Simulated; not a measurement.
# Bi3HgSe4, PBE: a self-consistent calculation at fixed positions

Program: an electronic-structure code (development build), plane waves with its own PAW datasets. The cell is a known structure type with other elements put in, at an estimated volume. It was generated, and needn't be a real material.

## Input

Lengths are in Å, energies in eV and positions fractional. Keys for the starting density, mixing and convergence are left out.

```yaml
crystal:
  lattice:
    - [0.0, 6.230636, 0.0]
    - [6.230636, 0.0, 0.0]
    - [3.115318, 3.115318, -6.207632]
  atoms:
    - { symbol: Bi, position: [0.5, 0.5, 0.0] }
    - { symbol: Hg, position: [0.0, 0.0, 0.0] }
    - { symbol: Se, position: [0.61081, 0.61081, 0.26258] }
    - { symbol: Se, position: [0.38919, 0.87339, 0.73742] }
    - { symbol: Se, position: [0.12661, 0.12661, 0.26258] }
    - { symbol: Se, position: [0.87339, 0.38919, 0.73742] }
    - { symbol: Bi, position: [0.75, 0.25, 0.5] }
    - { symbol: Bi, position: [0.25, 0.75, 0.5] }
kpoints:
  mp_grid: { grid: [3, 3, 3], shift: [0.0, 0.0, 0.5] }
magnetization:
  spin_polarized: false
scf:
  occupations: { method: fermi_dirac }
  lower_state_search: "off"
hamiltonian:
  pseudopotentials: { kind: paw }
  xc: pbe
basis:
  ecutwfc: 420
```

## Result

- Free energy: -72877.0173 eV per cell, -9109.6272 eV per atom (its zero depends on the PAW datasets)
- Energy extrapolated to zero smearing: -72876.9554 eV per cell
- Valence electrons: 129
- k-points at the start of the run: 6
- Spin: not polarised

Electrons near each atom are the smooth valence density's integral over a sphere (radii in Å: Bi 1.40, Hg 1.40, Se 1.40). The spheres may overlap, only waves up to 11 Å⁻¹ are summed, and the values aren't ionic charges.

| Atom | Electrons |
|---|---|
| Bi 1 | 12.84 |
| Hg 2 | 18.53 |
| Se 3 | 15.14 |
| Se 4 | 15.14 |
| Se 5 | 15.14 |
| Se 6 | 15.14 |
| Bi 7 | 12.89 |
| Bi 8 | 12.89 |

Long-wave Fourier components of the smooth valence density, as its integral over the cell times exp(-iG·r), in electrons:

| h k l | d, Å | Re | Im |
|---|---|---|---|
| 0 0 1 | 6.208 | 0.63 | 0.00 |
| 0 1 0 | 5.569 | 3.31 | 0.00 |
| 0 1 1 | 5.569 | 3.31 | 0.00 |
| 1 0 0 | 5.569 | 3.31 | 0.00 |
| 1 0 1 | 5.569 | 3.31 | 0.00 |
| 1 1 1 | 4.406 | 5.30 | 0.00 |
| 1 -1 0 | 4.406 | 5.30 | 0.00 |
| 1 1 0 | 3.593 | 42.1 | -48.0 |
| 1 1 2 | 3.593 | 42.1 | 48.0 |
| 1 -1 1 | 3.593 | 42.1 | -48.0 |
| 1 -1 -1 | 3.593 | 42.1 | 48.0 |
| 0 1 2 | 3.447 | 6.78 | 0.00 |
| 0 1 -1 | 3.447 | 6.78 | 0.00 |
| 1 0 2 | 3.447 | 6.78 | 0.00 |

This state isn't known to be the ground state.
